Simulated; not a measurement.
# Se4Ga2Cd, PBE: a self-consistent calculation at fixed positions

Program: an electronic-structure code (development build), plane waves with its own PAW datasets. The cell is disordered. It was generated, and needn't be a real material.

## Input

Lengths are in Å, energies in eV and positions fractional. Keys for the starting density, mixing and convergence are left out.

```yaml
crystal:
  lattice:
    - [6.223203, -1.292009, -0.166192]
    - [-0.643286, 6.115741, -0.26649]
    - [0.413713, -0.162934, 5.109]
  atoms:
    - { symbol: Se, position: [0.428445, 0.360845, 0.605556] }
    - { symbol: Se, position: [0.156369, 0.519866, 0.201374] }
    - { symbol: Se, position: [0.230495, 0.021349, 0.172078] }
    - { symbol: Se, position: [0.361746, 0.823325, 0.661477] }
    - { symbol: Ga, position: [0.905514, 0.886632, 0.621995] }
    - { symbol: Ga, position: [0.730043, 0.139266, 0.206202] }
    - { symbol: Cd, position: [0.671848, 0.614775, 0.111241] }
kpoints:
  mp_grid: { grid: [3, 3, 4], shift: [0.0, 0.5, 0.0] }
magnetization:
  spin_polarized: false
scf:
  occupations: { method: fermi_dirac }
  lower_state_search: "off"
hamiltonian:
  pseudopotentials: { kind: paw }
  xc: pbe
basis:
  ecutwfc: 420
```

## Result

- Free energy: -37694.8175 eV per cell, -5384.9739 eV per atom (its zero depends on the PAW datasets)
- Energy extrapolated to zero smearing: -37694.7455 eV per cell
- Valence electrons: 110
- k-points at the start of the run: 19
- Spin: not polarised

Electrons near each atom are the smooth valence density's integral over a sphere (radii in Å: Se 1.40, Ga 1.40, Cd 1.40). The spheres may overlap, only waves up to 11 Å⁻¹ are summed, and the values aren't ionic charges.

| Atom | Electrons |
|---|---|
| Se 1 | 14.67 |
| Se 2 | 14.67 |
| Se 3 | 14.68 |
| Se 4 | 14.64 |
| Ga 5 | 11.55 |
| Ga 6 | 11.57 |
| Cd 7 | 18.57 |

Long-wave Fourier components of the smooth valence density, as its integral over the cell times exp(-iG·r), in electrons:

| h k l | d, Å | Re | Im |
|---|---|---|---|
| 1 0 0 | 6.055 | -12.7 | -9.65 |
| 0 1 0 | 5.852 | -0.10 | 12.1 |
| 0 0 1 | 5.107 | 0.62 | -19.1 |
| 1 -1 0 | 5.028 | 11.3 | -6.54 |
| 0 1 -1 | 3.986 | 1.92 | -4.95 |
| 1 0 1 | 3.975 | 9.18 | -0.55 |
| 1 0 -1 | 3.837 | -1.29 | 19.3 |
| 1 -1 1 | 3.753 | -0.36 | 5.42 |
| 0 1 1 | 3.724 | -16.0 | 9.24 |
| 1 1 0 | 3.691 | 8.05 | 1.57 |
| 1 -1 -1 | 3.434 | -3.47 | -9.24 |
| 2 -1 0 | 3.094 | -7.02 | 22.3 |
| 2 0 0 | 3.028 | -22.6 | 1.35 |
| 1 1 -1 | 3.022 | -1.79 | -27.4 |

This state isn't known to be the ground state.
